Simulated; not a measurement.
# Cl4Hg2, RPBE: a self-consistent calculation at fixed positions

Program: an electronic-structure code (development build), plane waves with its own PAW datasets. The cell is a known structure type with other elements put in, at an estimated volume. It was generated, and needn't be a real material.

## Input

Lengths are in Å, energies in eV and positions fractional. Keys for the starting density, mixing and convergence are left out.

```yaml
crystal:
  lattice:
    - [1.937226, 3.355372, 0.0]
    - [-1.937226, 3.355372, 0.0]
    - [0.0, 0.0, 12.212542]
  atoms:
    - { symbol: Cl, position: [0.3333, 0.3334, 0.0] }
    - { symbol: Cl, position: [0.6666, 0.6667, 0.5] }
    - { symbol: Hg, position: [0.3333, 0.3334, 0.375] }
    - { symbol: Hg, position: [0.6666, 0.6667, 0.875] }
    - { symbol: Cl, position: [0.0, 0.0, 0.25] }
    - { symbol: Cl, position: [0.0, 0.0, 0.75] }
kpoints:
  mp_grid: { grid: [5, 5, 2], shift: [0.0, 0.0, 0.0] }
magnetization:
  spin_polarized: false
scf:
  occupations: { method: fermi_dirac }
  lower_state_search: "off"
hamiltonian:
  pseudopotentials: { kind: paw }
  xc: rpbe
basis:
  ecutwfc: 420
```

## Result

- Free energy: -31992.3379 eV per cell, -5332.0563 eV per atom (its zero depends on the PAW datasets)
- Energy extrapolated to zero smearing: -31992.3379 eV per cell
- Valence electrons: 68
- k-points at the start of the run: 18
- Spin: not polarised

Electrons near each atom are the smooth valence density's integral over a sphere (radii in Å: Cl 1.28, Hg 1.40). The spheres may overlap, only waves up to 11 Å⁻¹ are summed, and the values aren't ionic charges.

| Atom | Electrons |
|---|---|
| Cl 1 | 6.17 |
| Cl 2 | 6.17 |
| Hg 3 | 18.39 |
| Hg 4 | 18.39 |
| Cl 5 | 6.17 |
| Cl 6 | 6.17 |

Long-wave Fourier components of the smooth valence density, as the integral over the cell of the density times exp(-iG·r), in electrons:

| h k l | d, Å | Re | Im |
|---|---|---|---|
| 0 0 2 | 6.106 | 0.00 | 34.9 |
| 1 0 0 | 3.355 | -9.51 | -0.01 |
| 0 1 0 | 3.355 | -9.51 | 0.01 |
| 1 1 0 | 3.355 | -9.51 | 0.00 |
| 1 0 1 | 3.236 | -16.2 | 9.48 |
| 1 0 -1 | 3.236 | 16.2 | 9.49 |
| 0 1 1 | 3.236 | -16.2 | 9.49 |
| 0 1 -1 | 3.236 | 16.2 | 9.48 |
| 1 1 1 | 3.236 | 16.2 | -9.49 |
| 1 1 -1 | 3.236 | -16.2 | -9.49 |
| 0 0 4 | 3.053 | -11.1 | 0.00 |
| 1 0 2 | 2.941 | -10.2 | -12.3 |
| 1 0 -2 | 2.941 | -10.2 | 12.3 |
| 0 1 2 | 2.941 | -10.2 | -12.3 |

This state isn't known to be the ground state.
